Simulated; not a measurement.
# Tl8Os2, PBE0: a self-consistent calculation at fixed positions

Program: an electronic-structure code (development build), plane waves with its own PAW datasets. The cell is a known structure type with other elements put in, then strained and with its atoms displaced. It was generated, and needn't be a real material.

## Input

Lengths are in Å, energies in eV and positions fractional. Keys for the starting density, mixing and convergence are left out.

```yaml
crystal:
  lattice:
    - [-0.047785, 4.985681, -0.027607]
    - [5.828042, -2.548243, -0.001772]
    - [-1.546357, 2.555744, -8.67658]
  atoms:
    - { symbol: Tl, position: [0.414998, 0.267879, 0.459609] }
    - { symbol: Tl, position: [0.583461, 0.729024, 0.537874] }
    - { symbol: Tl, position: [0.135282, 0.284876, 0.970009] }
    - { symbol: Tl, position: [0.831044, 0.72279, 0.04027] }
    - { symbol: Tl, position: [0.142412, 0.952142, 0.665492] }
    - { symbol: Tl, position: [0.875937, 0.091438, 0.304948] }
    - { symbol: Tl, position: [0.53517, 0.206538, 0.099108] }
    - { symbol: Tl, position: [0.441753, 0.793446, 0.884055] }
    - { symbol: Os, position: [0.14402, 0.649999, 0.291184] }
    - { symbol: Os, position: [0.831121, 0.37224, 0.709178] }
kpoints:
  mp_grid: { grid: [3, 2, 1], shift: [0, 0, 0] }
magnetization:
  spin_polarized: false
scf:
  occupations: { method: fermi_dirac }
hamiltonian:
  pseudopotentials: { kind: paw }
  xc: pbe0
basis:
  ecutwfc: 420
```

## Result

The hybrid ran on the mesh above. Its free energy and density were then corrected to a 4×3×2 mesh, by adding the change that a PBE run showed between the two meshes.

- Free energy: -114309.6417 eV per cell, -11430.9642 eV per atom (its zero depends on the PAW datasets)
- Valence electrons: 136
- k-points at the start of the run: 4
- Spin: not polarised

Electrons near each atom are the smooth valence density's integral over a sphere (radii in Å: Tl 1.40, Os 1.40). The spheres may overlap, only waves up to 11 Å⁻¹ are summed, and the values aren't ionic charges.

| Atom | Electrons |
|---|---|
| Tl 1 | 11.40 |
| Tl 2 | 11.35 |
| Tl 3 | 11.35 |
| Tl 4 | 11.32 |
| Tl 5 | 11.32 |
| Tl 6 | 11.32 |
| Tl 7 | 11.40 |
| Tl 8 | 11.36 |
| Os 9 | 14.32 |
| Os 10 | 14.31 |

Long-wave Fourier components of the smooth valence density, as its integral over the cell times exp(-iG·r), in electrons:

| h k l | d, Å | Re | Im |
|---|---|---|---|
| 0 0 1 | 8.666 | 1.01 | -0.88 |
| 0 1 0 | 5.719 | 0.67 | -1.34 |
| 0 1 -1 | 5.197 | 0.51 | 0.10 |
| 1 -1 1 | 4.534 | -0.36 | 2.38 |
| 1 0 0 | 4.456 | 2.66 | 0.11 |
| 0 1 1 | 4.438 | -1.67 | -1.38 |
| 1 -1 0 | 4.360 | -4.21 | -2.23 |
| 0 0 2 | 4.333 | 4.47 | -2.55 |
| 1 0 1 | 4.333 | 1.13 | -1.64 |
| 0 1 -2 | 3.777 | 3.12 | 1.35 |
| 1 -1 2 | 3.744 | 7.65 | -3.77 |
| 1 0 -1 | 3.675 | 5.50 | 4.07 |
| 1 0 2 | 3.475 | -10.6 | -1.55 |
| 1 -1 -1 | 3.467 | -4.24 | 2.91 |

This state isn't known to be the ground state.
